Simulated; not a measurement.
# Hg3Sr3O6, PBE: a self-consistent calculation at fixed positions

Program: an electronic-structure code (development build), plane waves with its own PAW datasets. The cell is disordered. It was generated, and needn't be a real material.

## Input

Lengths are in Å, energies in eV and positions fractional. Keys for the starting density, mixing and convergence are left out.

```yaml
crystal:
  lattice:
    - [6.006527, 0.435666, 2.686117]
    - [1.468502, 6.063249, -0.077548]
    - [-4.352378, 0.00598, 5.01884]
  atoms:
    - { symbol: Hg, position: [0.638611, 0.368181, 0.753336] }
    - { symbol: Hg, position: [0.138929, 0.956171, 0.117442] }
    - { symbol: Hg, position: [0.528029, 0.359295, 0.133215] }
    - { symbol: Sr, position: [0.954433, 0.542886, 0.176829] }
    - { symbol: Sr, position: [0.570297, 0.869889, 0.663992] }
    - { symbol: Sr, position: [0.138791, 0.377251, 0.70331] }
    - { symbol: O, position: [0.459826, 0.084505, 0.297305] }
    - { symbol: O, position: [0.382248, 0.524842, 0.428457] }
    - { symbol: O, position: [0.137374, 0.831789, 0.71829] }
    - { symbol: O, position: [0.642194, 0.949549, 0.103511] }
    - { symbol: O, position: [0.89589, 0.990315, 0.331867] }
    - { symbol: O, position: [0.883603, 0.069489, 0.619665] }
kpoints:
  mp_grid: { grid: [3, 3, 3], shift: [0.5, 0.0, 0.5] }
magnetization:
  spin_polarized: false
scf:
  occupations: { method: fermi_dirac }
  lower_state_search: "off"
hamiltonian:
  pseudopotentials: { kind: paw }
  xc: pbe
basis:
  ecutwfc: 420
```

## Result

- Free energy: -55466.2332 eV per cell, -4622.1861 eV per atom (its zero depends on the PAW datasets)
- Energy extrapolated to zero smearing: -55466.1060 eV per cell
- Valence electrons: 126
- k-points at the start of the run: 14
- Spin: not polarised

Electrons near each atom are the smooth valence density's integral over a sphere (radii in Å: Hg 1.40, Sr 1.40, O 0.95). The spheres may overlap, only waves up to 11 Å⁻¹ are summed, and the values aren't ionic charges.

| Atom | Electrons |
|---|---|
| Hg 1 | 18.62 |
| Hg 2 | 18.45 |
| Hg 3 | 18.54 |
| Sr 4 | 8.00 |
| Sr 5 | 7.97 |
| Sr 6 | 7.99 |
| O 7 | 5.37 |
| O 8 | 5.43 |
| O 9 | 5.33 |
| O 10 | 5.34 |
| O 11 | 5.29 |
| O 12 | 5.35 |

Long-wave Fourier components of the smooth valence density, as the integral over the cell of the density times exp(-iG·r), in electrons:

| h k l | d, Å | Re | Im |
|---|---|---|---|
| 0 0 1 | 6.333 | 12.3 | -6.86 |
| 1 0 0 | 6.129 | -13.0 | 4.64 |
| 0 1 0 | 5.976 | 4.22 | -16.5 |
| 1 0 -1 | 5.111 | 9.27 | -0.88 |
| 1 1 0 | 4.907 | 32.0 | 12.4 |
| 0 1 -1 | 4.558 | -2.13 | 8.72 |
| 1 1 -1 | 4.546 | -1.50 | -5.81 |
| 0 1 1 | 4.162 | 4.61 | -15.8 |
| 1 0 1 | 3.928 | -11.6 | -2.68 |
| 1 -1 0 | 3.843 | 7.23 | -24.9 |
| 1 -1 -1 | 3.447 | 12.4 | -17.2 |
| 1 1 1 | 3.439 | 14.1 | 0.93 |
| 0 0 2 | 3.167 | -28.3 | -36.8 |
| 1 0 -2 | 3.166 | 4.53 | -6.36 |

This state isn't known to be the ground state.
